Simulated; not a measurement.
# Ni2Cr2O8Li2, PBE +U: a self-consistent calculation at fixed positions

Program: an electronic-structure code (development build), plane waves with its own PAW datasets. The cell is a known structure type with other elements put in, at an estimated volume. It was generated, and needn't be a real material.

## Input

Lengths are in Å, energies in eV and positions fractional. Keys for the starting density, mixing and convergence are left out.

```yaml
crystal:
  lattice:
    - [2.75973268, 4.22288239, 0.0]
    - [2.75973268, -4.22288239, 0.0]
    - [0.0, 0.0, -6.11747375]
  atoms:
    - { symbol: Ni, position: [0.851, 0.149, 0.75] }
    - { symbol: Ni, position: [0.149, 0.851, 0.25] }
    - { symbol: Cr, position: [0.5, 0.5, 0.0] }
    - { symbol: Cr, position: [0.5, 0.5, 0.5] }
    - { symbol: O, position: [0.7335, 0.7717, 0.75] }
    - { symbol: O, position: [0.2665, 0.2283, 0.25] }
    - { symbol: O, position: [0.7717, 0.7335, 0.25] }
    - { symbol: O, position: [0.2283, 0.2665, 0.75] }
    - { symbol: O, position: [0.2584, 0.7416, 0.4686] }
    - { symbol: O, position: [0.7416, 0.2584, 0.9686] }
    - { symbol: O, position: [0.7416, 0.2584, 0.5314] }
    - { symbol: O, position: [0.2584, 0.7416, 0.0314] }
    - { symbol: Li, position: [0.1641, 0.8359, 0.75] }
    - { symbol: Li, position: [0.8359, 0.1641, 0.25] }
kpoints:
  mp_grid: { grid: [4, 4, 3], shift: [0.5, 0.5, 0.0] }
magnetization:
  spin_polarized: true
scf:
  occupations: { method: gaussian, width: 0.2862 }
hamiltonian:
  pseudopotentials: { kind: paw }
  xc: pbe
  hubbard:
    projectors: all-electron-ortho-atomic
    sites:
      - { species: Cr, l: d, u_eff: 2.88 }
      - { species: Ni, l: d, u_eff: 4.65 }
basis:
  ecutwfc: 420
```

## Result

- Free energy: -23371.8060 eV per cell, -1669.4147 eV per atom (its zero depends on the PAW datasets)
- Energy extrapolated to zero smearing: -23371.7117 eV per cell
- Valence electrons: 118
- k-points at the start of the run: 12
- Spin: collinear
- Total spin moment of the cell: about 1.3 μB

Electrons near each atom are the smooth valence density's integral over a sphere (radii in Å: Ni 1.38, Cr 1.40, O 0.95, Li 1.40). The spheres may overlap, only waves up to 11 Å⁻¹ are summed, and the values aren't ionic charges. The spin moments are the program's own, from other spheres that don't overlap.

| Atom | Electrons | Spin moment, μB |
|---|---|---|
| Ni 1 | 20.25 | 1.69 |
| Ni 2 | 20.25 | 1.69 |
| Cr 3 | 13.48 | -2.40 |
| Cr 4 | 13.48 | -2.40 |
| O 5 | 5.73 | 0.22 |
| O 6 | 5.73 | 0.22 |
| O 7 | 5.73 | 0.22 |
| O 8 | 5.73 | 0.22 |
| O 9 | 5.75 | 0.43 |
| O 10 | 5.75 | 0.43 |
| O 11 | 5.75 | 0.43 |
| O 12 | 5.75 | 0.43 |
| Li 13 | 3.62 | 0.00 |
| Li 14 | 3.62 | 0.00 |

Long-wave Fourier components of the smooth valence density, as its integral over the cell times exp(-iG·r), in electrons:

| h k l | d, Å | Re | Im |
|---|---|---|---|
| 0 1 0 | 4.620 | -2.73 | 0.00 |
| 1 0 0 | 4.620 | -2.73 | 0.00 |
| 1 -1 0 | 4.223 | 10.4 | 0.00 |
| 0 1 1 | 3.687 | 23.7 | 0.00 |
| 0 1 -1 | 3.687 | -23.7 | 0.00 |
| 1 0 1 | 3.687 | -23.7 | 0.00 |
| 1 0 -1 | 3.687 | 23.7 | 0.00 |
| 1 -1 1 | 3.475 | -27.7 | 0.00 |
| 1 -1 -1 | 3.475 | 27.7 | 0.00 |
| 0 0 2 | 3.059 | -13.6 | 0.00 |
| 1 1 0 | 2.760 | 46.6 | 0.00 |
| 0 1 2 | 2.550 | -33.9 | 0.00 |
| 0 1 -2 | 2.550 | -33.9 | 0.00 |
| 1 0 2 | 2.550 | -33.9 | 0.00 |

This state isn't known to be the ground state.
